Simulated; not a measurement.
# PdTh, PBE: a self-consistent calculation at fixed positions

Program: an electronic-structure code (development build), plane waves with its own PAW datasets. The cell is a known structure type with other elements put in, at an estimated volume. It was generated, and needn't be a real material.

## Input

Lengths are in Å, energies in eV and positions fractional. Keys for the starting density, mixing and convergence are left out.

```yaml
crystal:
  lattice:
    - [3.599027, 0.0, 0.0]
    - [0.0, 3.599027, 0.0]
    - [0.0, 0.0, 3.599027]
  atoms:
    - { symbol: Pd, position: [0.5, 0.5, 0.5] }
    - { symbol: Th, position: [0.0, 0.0, 0.0] }
kpoints:
  mp_grid: { grid: [5, 5, 5], shift: [0.5, 0.5, 0.5] }
magnetization:
  spin_polarized: false
scf:
  occupations: { method: fermi_dirac, width: 0.0221 }
  lower_state_search: "off"
hamiltonian:
  pseudopotentials: { kind: paw }
  xc: pbe
basis:
  ecutwfc: 420
```

## Result

- Free energy: -20207.7745 eV per cell, -10103.8873 eV per atom (its zero depends on the PAW datasets)
- Energy extrapolated to zero smearing: -20207.7708 eV per cell
- Valence electrons: 30
- k-points at the start of the run: 10
- Spin: not polarised

Electrons near each atom are the smooth valence density's integral over a sphere (radii in Å: Pd 1.40, Th 1.40). The spheres may overlap, only waves up to 11 Å⁻¹ are summed, and the values aren't ionic charges.

| Atom | Electrons |
|---|---|
| Pd 1 | 17.37 |
| Th 2 | 8.58 |

Long-wave Fourier components of the smooth valence density, as the integral over the cell of the density times exp(-iG·r), in electrons:

| h k l | d, Å | Re | Im |
|---|---|---|---|
| 0 0 1 | 3.599 | -7.98 | 0.00 |
| 0 1 0 | 3.599 | -7.98 | 0.00 |
| 1 0 0 | 3.599 | -7.98 | 0.00 |
| 0 1 1 | 2.545 | 12.5 | 0.00 |
| 0 1 -1 | 2.545 | 12.5 | 0.00 |
| 1 0 1 | 2.545 | 12.5 | 0.00 |
| 1 0 -1 | 2.545 | 12.5 | 0.00 |
| 1 1 0 | 2.545 | 12.5 | 0.00 |
| 1 -1 0 | 2.545 | 12.5 | 0.00 |
| 1 1 1 | 2.078 | -6.47 | 0.00 |
| 1 1 -1 | 2.078 | -6.47 | 0.00 |
| 1 -1 1 | 2.078 | -6.47 | 0.00 |
| 1 -1 -1 | 2.078 | -6.47 | 0.00 |
| 0 0 2 | 1.800 | 6.68 | 0.00 |

This state isn't known to be the ground state.
